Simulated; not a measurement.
# Cr2F6, PBE +U: a self-consistent calculation at fixed positions

Program: an electronic-structure code (development build), plane waves with its own PAW datasets. The cell matches entry 2102657 of the Crystallography Open Database, at 0.999 times its volume per atom.

## Input

Lengths are in Å, energies in eV and positions fractional. Keys for the starting density, mixing and convergence are left out.

```yaml
crystal:
  lattice:
    - [2.33094618, 1.34577044, 4.3954371]
    - [-2.33094618, 1.34577044, 4.3954371]
    - [0.0, -2.69154089, 4.3954371]
  atoms:
    - { symbol: Cr, position: [0.0, 0.0, 0.0], spin: 3.0 }
    - { symbol: Cr, position: [0.5, 0.5, 0.5], spin: 3.0 }
    - { symbol: F, position: [0.908, 0.592, 0.25] }
    - { symbol: F, position: [0.25, 0.908, 0.592] }
    - { symbol: F, position: [0.592, 0.25, 0.908] }
    - { symbol: F, position: [0.092, 0.408, 0.75] }
    - { symbol: F, position: [0.75, 0.092, 0.408] }
    - { symbol: F, position: [0.408, 0.75, 0.092] }
kpoints:
  mp_grid: { grid: [5, 5, 5], shift: [0.5, 0.5, 0.5] }
magnetization:
  spin_polarized: true
scf:
  occupations: { method: fermi_dirac }
hamiltonian:
  pseudopotentials: { kind: paw }
  xc: pbe
  hubbard:
    projectors: all-electron-ortho-atomic
    sites: [{ species: Cr, l: d, u_eff: 6.38 }]
basis:
  ecutwfc: 420
```

## Result

- Free energy: -11603.3975 eV per cell, -1450.4247 eV per atom (its zero depends on the PAW datasets)
- Energy extrapolated to zero smearing: -11603.3975 eV per cell
- Valence electrons: 70
- k-points at the start of the run: 19
- Spin: collinear
- Total spin moment of the cell: about 6.0 μB

Electrons near each atom are the smooth valence density's integral over a sphere (radii in Å: Cr 1.40, F 0.96). The spheres may overlap, only waves up to 11 Å⁻¹ are summed, and the values aren't ionic charges. The spin moments are the program's own, from other spheres that don't overlap.

| Atom | Electrons | Spin moment, μB |
|---|---|---|
| Cr 1 | 14.43 | 2.41 |
| Cr 2 | 14.43 | 2.41 |
| F 3 | 6.80 | 0.00 |
| F 4 | 6.80 | 0.00 |
| F 5 | 6.80 | 0.00 |
| F 6 | 6.80 | 0.00 |
| F 7 | 6.80 | 0.00 |
| F 8 | 6.80 | 0.00 |

Long-wave Fourier components of the smooth valence density, as its integral over the cell times exp(-iG·r), in electrons:

| h k l | d, Å | Re | Im |
|---|---|---|---|
| 0 1 1 | 3.443 | 20.8 | 0.00 |
| 1 0 1 | 3.443 | 20.8 | 0.00 |
| 1 1 0 | 3.443 | 20.8 | 0.00 |
| 1 2 1 | 2.554 | 15.4 | 0.00 |
| 2 1 1 | 2.554 | 15.4 | 0.00 |
| 1 1 2 | 2.554 | 15.4 | 0.00 |
| 1 -1 0 | 2.331 | 1.45 | 0.00 |
| 0 1 -1 | 2.331 | 1.45 | 0.00 |
| 1 0 -1 | 2.331 | 1.45 | 0.00 |
| 2 2 2 | 2.198 | -11.9 | 0.00 |
| 0 1 2 | 2.059 | 21.4 | 0.00 |
| 0 2 1 | 2.059 | -21.4 | 0.00 |
| 1 0 2 | 2.059 | -21.4 | 0.00 |
| 1 2 0 | 2.059 | 21.4 | 0.00 |

This state isn't known to be the ground state.
